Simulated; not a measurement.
# RuF5Ni, a composed functional: a self-consistent calculation at fixed positions

Program: an electronic-structure code (development build), plane waves with its own PAW datasets. The cell is a known structure type with other elements put in, at an estimated volume. It was generated, and needn't be a real material.

## Input

Lengths are in Å, energies in eV and positions fractional. Keys for the starting density, mixing and convergence are left out.

```yaml
crystal:
  lattice:
    - [5.396074, 0.0, 0.0]
    - [0.031337, 4.853055, 0.0]
    - [-0.550914, -1.089021, 3.40095]
  atoms:
    - { symbol: Ru, position: [0.0, 0.0, 0.0] }
    - { symbol: F, position: [0.1389, 0.2717, 0.8031] }
    - { symbol: F, position: [0.8611, 0.7283, 0.1969] }
    - { symbol: F, position: [0.5, 0.5, 0.5] }
    - { symbol: F, position: [0.686, 0.1416, 0.8871] }
    - { symbol: F, position: [0.314, 0.8584, 0.1129] }
    - { symbol: Ni, position: [0.5, 0.5, 0.0] }
kpoints:
  mp_grid: { grid: [4, 4, 5], shift: [0.0, 0.0, 0.5] }
magnetization:
  spin_polarized: false
scf:
  occupations: { method: fermi_dirac }
  lower_state_search: "off"
hamiltonian:
  pseudopotentials: { kind: paw }
  xc: { exchange: { slater: 0.57, rpbe: 0.43 }, correlation: pbe }
basis:
  ecutwfc: 420
```

## Result

- Free energy: -15544.3651 eV per cell, -2220.6236 eV per atom (its zero depends on the PAW datasets)
- Energy extrapolated to zero smearing: -15544.1823 eV per cell
- Valence electrons: 69
- k-points at the start of the run: 42
- Spin: not polarised

Electrons near each atom are the smooth valence density's integral over a sphere (radii in Å: Ru 1.40, F 0.96, Ni 1.38). The spheres may overlap, only waves up to 11 Å⁻¹ are summed, and the values aren't ionic charges.

| Atom | Electrons |
|---|---|
| Ru 1 | 15.77 |
| F 2 | 6.69 |
| F 3 | 6.69 |
| F 4 | 6.76 |
| F 5 | 6.72 |
| F 6 | 6.72 |
| Ni 7 | 18.19 |

Long-wave Fourier components of the smooth valence density, as its integral over the cell times exp(-iG·r), in electrons:

| h k l | d, Å | Re | Im |
|---|---|---|---|
| 1 0 0 | 5.328 | -6.15 | 0.00 |
| 0 1 0 | 4.622 | -3.24 | 0.00 |
| 1 -1 0 | 3.567 | 27.7 | 0.00 |
| 1 1 0 | 3.421 | 26.1 | 0.00 |
| 0 0 1 | 3.401 | 31.2 | 0.00 |
| 0 1 -1 | 3.254 | -9.43 | 0.00 |
| 1 0 -1 | 3.097 | -0.67 | 0.00 |
| 1 1 -1 | 2.940 | 18.8 | 0.00 |
| 1 0 1 | 2.681 | 1.27 | 0.00 |
| 2 0 0 | 2.664 | 17.6 | 0.00 |
| 1 -1 1 | 2.638 | 2.12 | 0.00 |
| 0 1 1 | 2.411 | 17.7 | 0.00 |
| 2 -1 0 | 2.351 | 1.33 | 0.00 |
| 1 -1 -1 | 2.316 | 17.6 | 0.00 |

This state isn't known to be the ground state.
